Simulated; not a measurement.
# Yb2N2, r2SCAN +U: a self-consistent calculation at fixed positions

Program: an electronic-structure code (development build), plane waves with its own PAW datasets. The cell is a known structure type with other elements put in, at an estimated volume. It was generated, and needn't be a real material.

## Input

Lengths are in Å, energies in eV and positions fractional. Keys for the starting density, mixing and convergence are left out.

```yaml
crystal:
  lattice:
    - [4.82082747, 2.41041374, 2.41041374]
    - [2.41041374, 4.82082747, 2.41041374]
    - [2.41041374, 2.41041374, 4.82082747]
  atoms:
    - { symbol: Yb, position: [0.0, 0.0, 0.0], spin: 1.0 }
    - { symbol: Yb, position: [0.5, 0.5, 0.5], spin: 1.0 }
    - { symbol: "N", position: [0.25, 0.25, 0.25] }
    - { symbol: "N", position: [0.75, 0.75, 0.75] }
kpoints:
  mp_grid: { grid: [6, 6, 6], shift: [0.5, 0.5, 0.5] }
magnetization:
  spin_polarized: true
scf:
  occupations: { method: fermi_dirac }
hamiltonian:
  pseudopotentials: { kind: paw }
  xc: r2scan
  hubbard:
    projectors: all-electron-ortho-atomic
    sites: [{ species: Yb, l: f, u_eff: 7.09 }]
basis:
  ecutwfc: 500
```

## Result

- Free energy: -28387.0026 eV per cell, -7096.7507 eV per atom (its zero depends on the PAW datasets)
- Energy extrapolated to zero smearing: -28387.0019 eV per cell
- Valence electrons: 58
- k-points at the start of the run: 108 (the crystal's symmetry wasn't imposed)
- Spin: collinear
- Total spin moment of the cell: about 2.0 μB

Electrons near each atom are the smooth valence density's integral over a sphere (radii in Å: Yb 1.40, N 1.02). The spheres may overlap, only waves up to 11 Å⁻¹ are summed, and the values aren't ionic charges. The spin moments are the program's own, from other spheres that don't overlap.

| Atom | Electrons | Spin moment, μB |
|---|---|---|
| Yb 1 | 22.04 | 1.00 |
| Yb 2 | 22.04 | 1.00 |
| N 3 | 4.90 | -0.01 |
| N 4 | 4.90 | -0.01 |

Long-wave Fourier components of the smooth valence density, as its integral over the cell times exp(-iG·r), in electrons:

| h k l | d, Å | Re | Im |
|---|---|---|---|
| 2 2 2 | 2.783 | 24.4 | 0.00 |
| 0 1 1 | 2.783 | 24.4 | 0.00 |
| 1 0 1 | 2.783 | 24.4 | 0.00 |
| 1 1 0 | 2.783 | 24.4 | 0.00 |
| 1 1 2 | 2.410 | 33.6 | 0.00 |
| 1 2 1 | 2.410 | 33.6 | 0.00 |
| 2 1 1 | 2.410 | 33.6 | 0.00 |
| 2 3 3 | 1.704 | 22.0 | 0.00 |
| 3 3 2 | 1.704 | 22.0 | 0.00 |
| 3 2 3 | 1.704 | 22.0 | 0.00 |
| 0 1 -1 | 1.704 | 22.0 | 0.00 |
| 1 0 -1 | 1.704 | 22.0 | 0.00 |
| 1 -1 0 | 1.704 | 22.0 | 0.00 |
| 1 1 -1 | 1.470 | -0.04 | 0.00 |

This state isn't known to be the ground state.
